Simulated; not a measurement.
# YPd2Sn, PBE: a self-consistent calculation at fixed positions

Program: an electronic-structure code (development build), plane waves with its own PAW datasets. The cell matches entry 1523933 of the Crystallography Open Database, at 0.994 times its volume per atom.

## Input

Lengths are in Å, energies in eV and positions fractional. Keys for the starting density, mixing and convergence are left out.

```yaml
crystal:
  lattice:
    - [0.0, 3.352491, 3.352491]
    - [3.352491, 0.0, 3.352491]
    - [3.352491, 3.352491, 0.0]
  atoms:
    - { symbol: "Y", position: [0.5, 0.5, 0.5] }
    - { symbol: Pd, position: [0.25, 0.25, 0.25] }
    - { symbol: Pd, position: [0.75, 0.75, 0.75] }
    - { symbol: Sn, position: [0.0, 0.0, 0.0] }
kpoints:
  mp_grid: { grid: [5, 5, 5], shift: [0.0, 0.0, 0.0] }
magnetization:
  spin_polarized: false
scf:
  occupations: { method: cold, width: 0.0953 }
  lower_state_search: "off"
hamiltonian:
  pseudopotentials: { kind: paw }
  xc: pbe
basis:
  ecutwfc: 420
```

## Result

- Free energy: -23821.9734 eV per cell, -5955.4933 eV per atom (its zero depends on the PAW datasets)
- Energy extrapolated to zero smearing: -23821.9705 eV per cell
- Valence electrons: 61
- k-points at the start of the run: 10
- Spin: not polarised

Electrons near each atom are the smooth valence density's integral over a sphere (radii in Å: Y 1.40, Pd 1.40, Sn 1.40). The spheres may overlap, only waves up to 11 Å⁻¹ are summed, and the values aren't ionic charges.

| Atom | Electrons |
|---|---|
| Y 1 | 9.00 |
| Pd 2 | 17.36 |
| Pd 3 | 17.36 |
| Sn 4 | 12.32 |

Long-wave Fourier components of the smooth valence density, as its integral over the cell times exp(-iG·r), in electrons:

| h k l | d, Å | Re | Im |
|---|---|---|---|
| 0 1 0 | 3.871 | 3.08 | 0.00 |
| 1 0 0 | 3.871 | 3.08 | 0.00 |
| 0 0 1 | 3.871 | 3.08 | 0.00 |
| 1 1 1 | 3.871 | 3.08 | 0.00 |
| 1 1 0 | 3.353 | -10.5 | 0.00 |
| 0 1 1 | 3.353 | -10.5 | 0.00 |
| 1 0 1 | 3.353 | -10.5 | 0.00 |
| 0 1 -1 | 2.371 | 28.8 | 0.00 |
| 1 0 -1 | 2.371 | 28.8 | 0.00 |
| 1 -1 0 | 2.371 | 28.8 | 0.00 |
| 1 2 1 | 2.371 | 28.8 | 0.00 |
| 2 1 1 | 2.371 | 28.8 | 0.00 |
| 1 1 2 | 2.371 | 28.8 | 0.00 |
| 0 2 1 | 2.022 | 2.38 | 0.00 |

This state isn't known to be the ground state.
